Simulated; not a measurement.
# Co2H2Nd, PBE: a self-consistent calculation at fixed positions

Program: an electronic-structure code (development build), plane waves with its own PAW datasets. The cell is a known structure type with other elements put in, at an estimated volume. It was generated, and needn't be a real material.

## Input

Lengths are in Å, energies in eV and positions fractional. Keys for the starting density, mixing and convergence are left out.

```yaml
crystal:
  lattice:
    - [0.0, 3.638229, 0.0]
    - [3.638229, 0.0, 0.0]
    - [1.819114, 1.819114, -4.944481]
  atoms:
    - { symbol: Co, position: [0.75, 0.25, 0.5] }
    - { symbol: Co, position: [0.25, 0.75, 0.5] }
    - { symbol: H, position: [0.375, 0.375, 0.25] }
    - { symbol: H, position: [0.625, 0.625, 0.75] }
    - { symbol: Nd, position: [0.0, 0.0, 0.0] }
kpoints:
  mp_grid: { grid: [5, 5, 4], shift: [0.0, 0.0, 0.5] }
magnetization:
  spin_polarized: false
scf:
  occupations: { method: fermi_dirac }
  lower_state_search: "off"
hamiltonian:
  pseudopotentials: { kind: paw }
  xc: pbe
basis:
  ecutwfc: 420
```

## Result

- Free energy: -17612.4365 eV per cell, -3522.4873 eV per atom (its zero depends on the PAW datasets)
- Energy extrapolated to zero smearing: -17612.0986 eV per cell
- Valence electrons: 50
- k-points at the start of the run: 30
- Spin: not polarised

Electrons near each atom are the smooth valence density's integral over a sphere (radii in Å: Co 1.39, H 0.66, Nd 1.40). The spheres may overlap, only waves up to 11 Å⁻¹ are summed, and the values aren't ionic charges.

| Atom | Electrons |
|---|---|
| Co 1 | 16.53 |
| Co 2 | 16.53 |
| H 3 | 0.54 |
| H 4 | 0.54 |
| Nd 5 | 11.59 |

Long-wave Fourier components of the smooth valence density, as its integral over the cell times exp(-iG·r), in electrons:

| h k l | d, Å | Re | Im |
|---|---|---|---|
| 0 0 1 | 4.944 | -20.0 | 0.00 |
| 0 1 1 | 3.414 | 6.62 | 0.00 |
| 1 0 1 | 3.414 | 6.62 | 0.00 |
| 0 1 0 | 3.414 | 6.62 | 0.00 |
| 1 0 0 | 3.414 | 6.62 | 0.00 |
| 1 -1 0 | 2.573 | -16.6 | 0.00 |
| 1 1 1 | 2.573 | -16.6 | 0.00 |
| 0 0 2 | 2.472 | 26.1 | 0.00 |
| 0 1 2 | 2.443 | 5.49 | 0.00 |
| 1 0 2 | 2.443 | 5.49 | 0.00 |
| 1 0 -1 | 2.443 | 5.49 | 0.00 |
| 0 1 -1 | 2.443 | 5.49 | 0.00 |
| 1 -1 1 | 2.282 | 25.5 | 0.00 |
| 1 -1 -1 | 2.282 | 25.5 | 0.00 |

This state isn't known to be the ground state.
